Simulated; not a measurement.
# Mg4Pt2Si2, a composed functional: a self-consistent calculation at fixed positions

Program: an electronic-structure code (development build), plane waves with its own PAW datasets. The cell matches entry 9007784 of the Crystallography Open Database, at 0.972 times its volume per atom.

## Input

Lengths are in Å, energies in eV and positions fractional. Keys for the starting density, mixing and convergence are left out.

```yaml
crystal:
  lattice:
    - [2.106799, 3.649081, 0.0]
    - [-2.106799, 3.649081, 0.0]
    - [0.0, 0.0, 8.460872]
  atoms:
    - { symbol: Mg, position: [0.33333, 0.33334, 0.5782] }
    - { symbol: Mg, position: [0.66666, 0.66667, 0.0782] }
    - { symbol: Mg, position: [0.33333, 0.33334, 0.9218] }
    - { symbol: Mg, position: [0.66667, 0.66667, 0.4218] }
    - { symbol: Pt, position: [0.33333, 0.33334, 0.25] }
    - { symbol: Pt, position: [0.66666, 0.66667, 0.75] }
    - { symbol: Si, position: [0.0, 0.0, 0.25] }
    - { symbol: Si, position: [0.0, 0.0, 0.75] }
kpoints:
  mp_grid: { grid: [3, 3, 1], shift: [0, 0, 0] }
magnetization:
  spin_polarized: false
scf:
  occupations: { method: fermi_dirac }
hamiltonian:
  pseudopotentials: { kind: paw }
  xc:
    exchange: pbe
    correlation: pbe
    exx: [{ coeff: 0.305, omega: 0.486 }, { coeff: 0.044 }]
basis:
  ecutwfc: 420
```

## Result

The hybrid ran on the mesh above. Its free energy and density were then corrected to a 5×5×2 mesh, by adding the change that a PBE run showed between the two meshes.

- Free energy: -34024.9113 eV per cell, -4253.1139 eV per atom (its zero depends on the PAW datasets)
- Valence electrons: 84
- k-points at the start of the run: 3
- Spin: not polarised

Electrons near each atom are the smooth valence density's integral over a sphere (radii in Å: Mg 1.40, Pt 1.40, Si 1.40). The spheres may overlap, only waves up to 11 Å⁻¹ are summed, and the values aren't ionic charges.

| Atom | Electrons |
|---|---|
| Mg 1 | 9.17 |
| Mg 2 | 9.17 |
| Mg 3 | 9.17 |
| Mg 4 | 9.17 |
| Pt 5 | 17.34 |
| Pt 6 | 17.34 |
| Si 7 | 3.59 |
| Si 8 | 3.59 |

Long-wave Fourier components of the smooth valence density, as its integral over the cell times exp(-iG·r), in electrons:

| h k l | d, Å | Re | Im |
|---|---|---|---|
| 0 0 2 | 4.230 | -14.0 | 0.00 |
| 0 1 0 | 3.649 | -24.8 | 0.00 |
| 1 0 0 | 3.649 | -24.8 | 0.00 |
| 1 1 0 | 3.649 | -24.8 | 0.00 |
| 1 0 1 | 3.351 | -8.57 | 0.00 |
| 1 0 -1 | 3.351 | 8.57 | 0.00 |
| 0 1 1 | 3.351 | -8.57 | 0.00 |
| 0 1 -1 | 3.351 | 8.57 | 0.00 |
| 1 1 1 | 3.351 | 8.57 | 0.00 |
| 1 1 -1 | 3.351 | -8.57 | 0.00 |
| 0 1 2 | 2.763 | 0.85 | 0.00 |
| 0 1 -2 | 2.763 | 0.85 | 0.00 |
| 1 0 2 | 2.763 | 0.85 | 0.00 |
| 1 0 -2 | 2.763 | 0.85 | 0.00 |

This state isn't known to be the ground state.
